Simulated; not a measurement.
# I4Cd8As12, r2SCAN: a self-consistent calculation at fixed positions

Program: an electronic-structure code (development build), plane waves with its own PAW datasets. The cell is disordered. It was generated, and needn't be a real material.

## Input

Lengths are in Å, energies in eV and positions fractional. Keys for the starting density, mixing and convergence are left out.

```yaml
crystal:
  lattice:
    - [8.032144, 1.047285, 0.257595]
    - [-0.787716, 10.542548, -0.422958]
    - [-0.174294, 0.726651, 7.433845]
  atoms:
    - { symbol: I, position: [0.507426, 0.494563, 0.127783] }
    - { symbol: I, position: [0.154201, 0.112998, 0.613022] }
    - { symbol: I, position: [0.58425, 0.742564, 0.777318] }
    - { symbol: I, position: [0.789737, 0.999892, 0.962323] }
    - { symbol: Cd, position: [0.9526, 0.235084, 0.113858] }
    - { symbol: Cd, position: [0.040309, 0.895001, 0.280287] }
    - { symbol: Cd, position: [0.823753, 0.496666, 0.828188] }
    - { symbol: Cd, position: [0.591761, 0.262292, 0.888063] }
    - { symbol: Cd, position: [0.155442, 0.424139, 0.494023] }
    - { symbol: Cd, position: [0.328533, 0.719253, 0.467102] }
    - { symbol: Cd, position: [0.825186, 0.274554, 0.535832] }
    - { symbol: Cd, position: [0.176229, 0.78854, 0.847115] }
    - { symbol: As, position: [0.160915, 0.601555, 0.165721] }
    - { symbol: As, position: [0.950358, 0.670638, 0.525639] }
    - { symbol: As, position: [0.46049, 0.248442, 0.514686] }
    - { symbol: As, position: [0.859056, 0.72469, 0.047346] }
    - { symbol: As, position: [0.584738, 0.502919, 0.518096] }
    - { symbol: As, position: [0.230918, 0.041624, 0.99669] }
    - { symbol: As, position: [0.854438, 0.49086, 0.256379] }
    - { symbol: As, position: [0.318314, 0.258429, 0.1715] }
    - { symbol: As, position: [0.540299, 0.821408, 0.15917] }
    - { symbol: As, position: [0.801892, 0.989502, 0.562272] }
    - { symbol: As, position: [0.23459, 0.436454, 0.883903] }
    - { symbol: As, position: [0.488679, 0.019428, 0.735396] }
kpoints:
  mp_grid: { grid: [3, 2, 3], shift: [0.5, 0.0, 0.5] }
magnetization:
  spin_polarized: false
scf:
  occupations: { method: gaussian, width: 0.1089 }
  lower_state_search: "off"
hamiltonian:
  pseudopotentials: { kind: paw }
  xc: r2scan
basis:
  ecutwfc: 500
```

## Result

- Free energy: -154620.7814 eV per cell, -6442.5326 eV per atom (its zero depends on the PAW datasets)
- Energy extrapolated to zero smearing: -154620.7385 eV per cell
- Valence electrons: 408
- k-points at the start of the run: 10
- Spin: not polarised

Electrons near each atom are the smooth valence density's integral over a sphere (radii in Å: I 1.40, Cd 1.40, As 1.40). The spheres may overlap, only waves up to 11 Å⁻¹ are summed, and the values aren't ionic charges.

| Atom | Electrons |
|---|---|
| I 1 | 15.06 |
| I 2 | 15.05 |
| I 3 | 15.05 |
| I 4 | 15.05 |
| Cd 5 | 18.56 |
| Cd 6 | 18.58 |
| Cd 7 | 18.59 |
| Cd 8 | 18.60 |
| Cd 9 | 18.59 |
| Cd 10 | 18.59 |
| Cd 11 | 18.61 |
| Cd 12 | 18.56 |
| As 13 | 13.82 |
| As 14 | 13.69 |
| As 15 | 13.78 |
| As 16 | 13.82 |
| As 17 | 13.74 |
| As 18 | 13.75 |
| As 19 | 13.78 |
| As 20 | 13.75 |
| As 21 | 13.63 |
| As 22 | 13.68 |
| As 23 | 13.72 |
| As 24 | 13.75 |

Long-wave Fourier components of the smooth valence density, as the integral over the cell of the density times exp(-iG·r), in electrons:

| h k l | d, Å | Re | Im |
|---|---|---|---|
| 0 1 0 | 10.547 | -25.9 | -3.16 |
| 1 0 0 | 8.091 | 17.5 | -0.27 |
| 0 0 1 | 7.457 | 8.39 | 10.4 |
| 1 1 0 | 6.589 | 11.3 | 4.08 |
| 1 -1 0 | 6.263 | -4.80 | -13.2 |
| 0 1 1 | 6.262 | 22.5 | 28.7 |
| 0 1 -1 | 5.929 | 6.52 | -11.1 |
| 1 0 1 | 5.533 | -22.0 | -21.2 |
| 1 0 -1 | 5.435 | 12.6 | 35.1 |
| 0 2 0 | 5.274 | -12.2 | 9.86 |
| 1 1 1 | 5.067 | -9.54 | -11.3 |
| 1 -1 -1 | 4.845 | 1.50 | 13.6 |
| 1 1 -1 | 4.818 | -13.7 | 11.2 |
| 1 -1 1 | 4.748 | 21.9 | -33.1 |

This state isn't known to be the ground state.
